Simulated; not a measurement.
# B4Co6Yb3, a composed functional: a self-consistent calculation at fixed positions

Program: an electronic-structure code (development build), plane waves with its own PAW datasets. The system is an isolated atom, molecule or cluster in a periodic box.

## Input

Lengths are in Å, energies in eV and positions fractional. Keys for the starting density, mixing and convergence are left out.

```yaml
crystal:
  lattice:
    - [16.066921, 0.0, 0.0]
    - [0.0, 16.066921, 0.0]
    - [0.0, 0.0, 16.066921]
  atoms:
    - { symbol: B, position: [0.352418593, 0.414776727, 0.5] }
    - { symbol: Co, position: [0.573805462, 0.457388364, 0.410592608] }
    - { symbol: Co, position: [0.426224054, 0.457388364, 0.410592608] }
    - { symbol: Co, position: [0.573805462, 0.457388364, 0.589407392] }
    - { symbol: Co, position: [0.426224054, 0.457388364, 0.589407392] }
    - { symbol: Yb, position: [0.500014758, 0.329579016, 0.5] }
    - { symbol: B, position: [0.5, 0.5, 0.5] }
    - { symbol: B, position: [0.647581407, 0.414776727, 0.5] }
    - { symbol: Co, position: [0.500014758, 0.585197711, 0.410592608] }
    - { symbol: Co, position: [0.500014758, 0.585197711, 0.589407392] }
    - { symbol: Yb, position: [0.352433351, 0.585197711, 0.5] }
    - { symbol: B, position: [0.5, 0.670395422, 0.5] }
    - { symbol: Yb, position: [0.647596166, 0.585197711, 0.5] }
kpoints:
  mp_grid: { grid: [1, 1, 1], shift: [0.0, 0.0, 0.0] }
magnetization:
  spin_polarized: false
scf:
  occupations: { method: fermi_dirac, width: 0.0304 }
  lower_state_search: standard
hamiltonian:
  pseudopotentials: { kind: paw }
  xc: { exchange: r2scan, correlation: pbesol }
basis:
  ecutwfc: 500
```

## Result

- Free energy: -72875.5191 eV per cell, -5605.8092 eV per atom (its zero depends on the PAW datasets)
- Energy extrapolated to zero smearing: -72875.4337 eV per cell
- Valence electrons: 186
- k-points at the start of the run: 1
- Spin: not polarised

Electrons near each atom are the smooth valence density's integral over a sphere (radii in Å: B 1.15, Co 1.39, Yb 1.40). The spheres may overlap, only waves up to 11 Å⁻¹ are summed, and the values aren't ionic charges.

| Atom | Electrons |
|---|---|
| B 1 | 2.57 |
| Co 2 | 16.93 |
| Co 3 | 16.93 |
| Co 4 | 16.93 |
| Co 5 | 16.93 |
| Yb 6 | 22.10 |
| B 7 | 3.45 |
| B 8 | 2.57 |
| Co 9 | 16.93 |
| Co 10 | 16.93 |
| Yb 11 | 22.10 |
| B 12 | 2.58 |
| Yb 13 | 22.10 |

Long-wave Fourier components of the smooth valence density, as its integral over the cell times exp(-iG·r), in electrons:

| h k l | d, Å | Re | Im |
|---|---|---|---|
| 0 0 1 | 16.067 | -168 | 0.00 |
| 0 1 0 | 16.067 | -155 | 2.12 |
| 1 0 0 | 16.067 | -155 | 0.01 |
| 0 1 1 | 11.361 | 139 | -2.19 |
| 0 1 -1 | 11.361 | 139 | -2.19 |
| 1 0 1 | 11.361 | 139 | -0.01 |
| 1 0 -1 | 11.361 | 139 | -0.01 |
| 1 1 0 | 11.361 | 128 | 3.82 |
| 1 -1 0 | 11.361 | 128 | -3.85 |
| 1 1 1 | 9.276 | -113 | -3.97 |
| 1 1 -1 | 9.276 | -113 | -3.97 |
| 1 -1 1 | 9.276 | -113 | 3.99 |
| 1 -1 -1 | 9.276 | -113 | 3.99 |
| 0 0 2 | 8.034 | 120 | 0.00 |

This state isn't known to be the ground state.
